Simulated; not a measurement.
# Si8Li4Ca4, a composed functional: a self-consistent calculation at fixed positions

Program: an electronic-structure code (development build), plane waves with its own PAW datasets. The cell is strained, with displaced atoms. It was generated, and needn't be a real material.

## Input

Lengths are in Å, energies in eV and positions fractional. Keys for the starting density, mixing and convergence are left out.

```yaml
crystal:
  lattice:
    - [7.986303, -0.016891, -0.056378]
    - [-0.008043, 3.827577, -0.002855]
    - [-0.075524, -0.008033, 10.630858]
  atoms:
    - { symbol: Si, position: [0.245928, 0.176097, 0.440182] }
    - { symbol: Si, position: [0.292888, 0.741325, 0.936498] }
    - { symbol: Si, position: [0.722136, 0.263971, 0.044794] }
    - { symbol: Si, position: [0.772869, 0.755334, 0.573588] }
    - { symbol: Li, position: [0.02804, 0.200548, 0.62714] }
    - { symbol: Li, position: [0.473534, 0.72371, 0.128462] }
    - { symbol: Li, position: [0.503211, 0.171998, 0.902291] }
    - { symbol: Li, position: [0.03196, 0.743575, 0.386118] }
    - { symbol: Si, position: [0.645432, 0.276558, 0.658136] }
    - { symbol: Si, position: [0.825975, 0.782624, 0.160918] }
    - { symbol: Si, position: [0.173744, 0.238726, 0.846492] }
    - { symbol: Si, position: [0.325403, 0.77907, 0.310732] }
    - { symbol: Ca, position: [0.08866, 0.268444, 0.168034] }
    - { symbol: Ca, position: [0.365693, 0.725182, 0.618619] }
    - { symbol: Ca, position: [0.63653, 0.27026, 0.371734] }
    - { symbol: Ca, position: [0.850694, 0.724858, 0.854967] }
kpoints:
  mp_grid: { grid: [3, 5, 2], shift: [0.0, 0.0, 0.0] }
magnetization:
  spin_polarized: false
scf:
  occupations: { method: fermi_dirac }
  lower_state_search: "off"
hamiltonian:
  pseudopotentials: { kind: paw }
  xc: { exchange: rpbe, correlation: pbe }
basis:
  ecutwfc: 420
```

## Result

- Free energy: -13221.6523 eV per cell, -826.3533 eV per atom (its zero depends on the PAW datasets)
- Energy extrapolated to zero smearing: -13221.5678 eV per cell
- Valence electrons: 84
- k-points at the start of the run: 16
- Spin: not polarised

Electrons near each atom are the smooth valence density's integral over a sphere (radii in Å: Si 1.40, Li 1.40, Ca 1.40). The spheres may overlap, only waves up to 11 Å⁻¹ are summed, and the values aren't ionic charges.

| Atom | Electrons |
|---|---|
| Si 1 | 3.50 |
| Si 2 | 3.37 |
| Si 3 | 3.35 |
| Si 4 | 3.39 |
| Li 5 | 2.72 |
| Li 6 | 2.93 |
| Li 7 | 2.98 |
| Li 8 | 2.87 |
| Si 9 | 3.41 |
| Si 10 | 3.36 |
| Si 11 | 3.37 |
| Si 12 | 3.47 |
| Ca 13 | 8.50 |
| Ca 14 | 8.52 |
| Ca 15 | 8.43 |
| Ca 16 | 8.45 |

Long-wave Fourier components of the smooth valence density, as its integral over the cell times exp(-iG·r), in electrons:

| h k l | d, Å | Re | Im |
|---|---|---|---|
| 0 0 1 | 10.630 | -1.99 | -1.13 |
| 1 0 0 | 7.986 | -0.42 | 0.85 |
| 1 0 -1 | 6.429 | 9.69 | 4.51 |
| 1 0 1 | 6.342 | 7.09 | 0.63 |
| 0 0 2 | 5.315 | -2.07 | 0.40 |
| 1 0 -2 | 4.454 | 2.35 | 1.31 |
| 1 0 2 | 4.396 | -12.3 | -0.36 |
| 2 0 0 | 3.993 | -3.87 | -0.03 |
| 0 1 0 | 3.828 | -1.26 | 0.44 |
| 2 0 -1 | 3.755 | 15.9 | 6.10 |
| 2 0 1 | 3.720 | -12.9 | -1.21 |
| 0 1 -1 | 3.603 | 10.3 | 0.20 |
| 0 1 1 | 3.599 | -10.8 | 0.34 |
| 0 0 3 | 3.543 | -2.47 | 5.36 |

This state isn't known to be the ground state.
